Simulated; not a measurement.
# K2Re2O8F, PBE: a self-consistent calculation at fixed positions

Program: an electronic-structure code (development build), plane waves with its own PAW datasets. The cell is a crystal's, with a point defect. It was generated, and needn't be a real material.

## Input

Lengths are in Å, energies in eV and positions fractional. Keys for the starting density, mixing and convergence are left out.

```yaml
crystal:
  lattice:
    - [-0.066038, 5.816078, -0.007265]
    - [5.734425, -0.066038, -0.059891]
    - [2.901191, 2.883147, -6.422664]
  atoms:
    - { symbol: K, position: [0.118352, 0.373146, 0.252716] }
    - { symbol: K, position: [0.883732, 0.620945, 0.752557] }
    - { symbol: Re, position: [0.370226, 0.123674, 0.748367] }
    - { symbol: Re, position: [0.628828, 0.877874, 0.242103] }
    - { symbol: O, position: [0.421951, 0.272593, 0.902039] }
    - { symbol: O, position: [0.76266, 0.671217, 0.40715] }
    - { symbol: O, position: [0.18104, 0.824812, 0.902761] }
    - { symbol: O, position: [0.335986, 0.912256, 0.406109] }
    - { symbol: O, position: [0.587948, 0.735379, 0.08883] }
    - { symbol: O, position: [0.225072, 0.31525, 0.596179] }
    - { symbol: O, position: [0.819233, 0.177718, 0.098036] }
    - { symbol: O, position: [0.675799, 0.079555, 0.590691] }
    - { symbol: F, position: [0.096819, 0.854359, 0.262644] }
kpoints:
  mp_grid: { grid: [4, 4, 3], shift: [0.5, 0.5, 0.5] }
magnetization:
  spin_polarized: false
scf:
  occupations: { method: fermi_dirac }
  lower_state_search: "off"
hamiltonian:
  pseudopotentials: { kind: paw }
  xc: pbe
basis:
  ecutwfc: 420
```

## Result

- Free energy: -30159.0841 eV per cell, -2319.9295 eV per atom (its zero depends on the PAW datasets)
- Energy extrapolated to zero smearing: -30159.0402 eV per cell
- Valence electrons: 103
- k-points at the start of the run: 24
- Spin: not polarised

Electrons near each atom are the smooth valence density's integral over a sphere (radii in Å: K 1.40, Re 1.40, O 0.95, F 0.96). The spheres may overlap, only waves up to 11 Å⁻¹ are summed, and the values aren't ionic charges.

| Atom | Electrons |
|---|---|
| K 1 | 7.83 |
| K 2 | 7.82 |
| Re 3 | 15.27 |
| Re 4 | 15.44 |
| O 5 | 5.66 |
| O 6 | 5.62 |
| O 7 | 5.77 |
| O 8 | 5.67 |
| O 9 | 5.73 |
| O 10 | 5.72 |
| O 11 | 5.76 |
| O 12 | 5.64 |
| F 13 | 6.55 |

Long-wave Fourier components of the smooth valence density, as its integral over the cell times exp(-iG·r), in electrons:

| h k l | d, Å | Re | Im |
|---|---|---|---|
| 0 0 1 | 6.388 | -0.20 | -6.35 |
| 1 0 1 | 5.298 | 11.7 | -4.17 |
| 1 0 0 | 5.287 | -9.13 | -3.36 |
| 0 1 1 | 5.271 | 19.3 | -3.74 |
| 0 1 0 | 5.189 | 18.8 | 4.82 |
| 1 -1 0 | 4.130 | -0.61 | -5.61 |
| 1 1 1 | 4.036 | 1.52 | -5.48 |
| 1 -1 -1 | 3.489 | -26.7 | 0.29 |
| 0 1 2 | 3.453 | -17.5 | -4.70 |
| 1 -1 1 | 3.448 | 26.6 | 0.48 |
| 1 0 2 | 3.441 | 8.59 | 4.87 |
| 1 1 2 | 3.438 | 25.8 | 0.02 |
| 1 0 -1 | 3.431 | -11.8 | 5.32 |
| 1 1 0 | 3.387 | -26.3 | 1.07 |

This state isn't known to be the ground state.
